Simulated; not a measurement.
# V4Mg4O12, PBE +U: a self-consistent calculation at fixed positions

Program: an electronic-structure code (development build), plane waves with its own PAW datasets. The cell matches entry 1527260 of the Crystallography Open Database, at 1.017 times its volume per atom. It carries a charge of -1 e.

## Input

Lengths are in Å, energies in eV and positions fractional. Keys for the starting density, mixing and convergence are left out.

```yaml
crystal:
  lattice:
    - [2.6602718, 5.03696898, -5.26825324]
    - [2.6602718, -5.03696898, 0.0]
    - [2.6602718, 5.03696898, 5.26825324]
  atoms:
    - { symbol: V, position: [0.16315, 0.6737, 0.16315], spin: 2.0 }
    - { symbol: V, position: [0.66315, 0.6737, 0.66315], spin: 2.0 }
    - { symbol: V, position: [0.33685, 0.3263, 0.33685], spin: 2.0 }
    - { symbol: V, position: [0.83685, 0.3263, 0.83685], spin: 2.0 }
    - { symbol: Mg, position: [0.34435, 0.8113, 0.84435] }
    - { symbol: Mg, position: [0.84435, 0.8113, 0.34435] }
    - { symbol: Mg, position: [0.15565, 0.1887, 0.65565] }
    - { symbol: Mg, position: [0.65565, 0.1887, 0.15565] }
    - { symbol: O, position: [0.126, 0.0, 0.374] }
    - { symbol: O, position: [0.626, 0.0, 0.874] }
    - { symbol: O, position: [0.124, 0.5, 0.876] }
    - { symbol: O, position: [0.624, 0.5, 0.376] }
    - { symbol: O, position: [0.374, 0.0, 0.126] }
    - { symbol: O, position: [0.874, 0.0, 0.626] }
    - { symbol: O, position: [0.376, 0.5, 0.624] }
    - { symbol: O, position: [0.876, 0.5, 0.124] }
    - { symbol: O, position: [0.25, 0.0, 0.75] }
    - { symbol: O, position: [0.75, 0.0, 0.25] }
    - { symbol: O, position: [0.25, 0.5, 0.25] }
    - { symbol: O, position: [0.75, 0.5, 0.75] }
kpoints:
  mp_grid: { grid: [3, 4, 3], shift: [0.0, 0.0, 0.0] }
magnetization:
  spin_polarized: true
scf:
  occupations: { method: fermi_dirac, width: 0.1289 }
hamiltonian:
  pseudopotentials: { kind: paw }
  xc: pbe
  hubbard:
    projectors: all-electron-ortho-atomic
    sites: [{ species: V, l: d, u_eff: 2.78 }]
total_charge: -1
basis:
  ecutwfc: 420
```

## Result

- Free energy: -26153.6276 eV per cell, -1307.6814 eV per atom (its zero depends on the PAW datasets)
- Energy extrapolated to zero smearing: -26153.4617 eV per cell
- Valence electrons: 165
- k-points at the start of the run: 14
- Spin: collinear
- Total spin moment of the cell: about 5.0 μB

Electrons near each atom are the smooth valence density's integral over a sphere (radii in Å: V 1.40, Mg 1.40, O 0.95). The spheres may overlap, only waves up to 11 Å⁻¹ are summed, and the values aren't ionic charges. The spin moments are the program's own, from other spheres that don't overlap.

| Atom | Electrons | Spin moment, μB |
|---|---|---|
| V 1 | 13.01 | 1.10 |
| V 2 | 13.01 | 1.10 |
| V 3 | 13.01 | 1.10 |
| V 4 | 13.01 | 1.10 |
| Mg 5 | 10.23 | 0.00 |
| Mg 6 | 10.23 | 0.00 |
| Mg 7 | 10.23 | 0.00 |
| Mg 8 | 10.23 | 0.00 |
| O 9 | 5.78 | -0.03 |
| O 10 | 5.78 | -0.03 |
| O 11 | 5.78 | -0.03 |
| O 12 | 5.78 | -0.03 |
| O 13 | 5.78 | -0.03 |
| O 14 | 5.78 | -0.03 |
| O 15 | 5.78 | -0.03 |
| O 16 | 5.78 | -0.03 |
| O 17 | 5.61 | -0.29 |
| O 18 | 5.61 | -0.29 |
| O 19 | 5.80 | -0.15 |
| O 20 | 5.80 | -0.15 |

Long-wave Fourier components of the smooth valence density, as the integral over the cell of the density times exp(-iG·r), in electrons:

| h k l | d, Å | Re | Im |
|---|---|---|---|
| 1 0 -1 | 5.268 | 8.77 | 0.00 |
| 1 -1 1 | 5.037 | -70.5 | 0.00 |
| 0 1 0 | 4.705 | -6.06 | 0.00 |
| 1 0 1 | 4.705 | -6.06 | 0.00 |
| 0 1 -2 | 3.641 | -0.03 | 0.00 |
| 2 -1 0 | 3.641 | -0.03 | 0.00 |
| 0 0 2 | 3.509 | -48.0 | 0.00 |
| 1 1 -1 | 3.509 | -48.0 | 0.00 |
| 1 -1 -1 | 3.509 | -48.0 | 0.00 |
| 2 0 0 | 3.509 | -48.0 | 0.00 |
| 2 -1 2 | 2.840 | 6.02 | 0.00 |
| 1 -2 1 | 2.840 | 6.02 | 0.00 |
| 1 1 1 | 2.660 | 39.9 | 0.00 |
| 2 0 -2 | 2.634 | 39.5 | 0.00 |

This state isn't known to be the ground state.
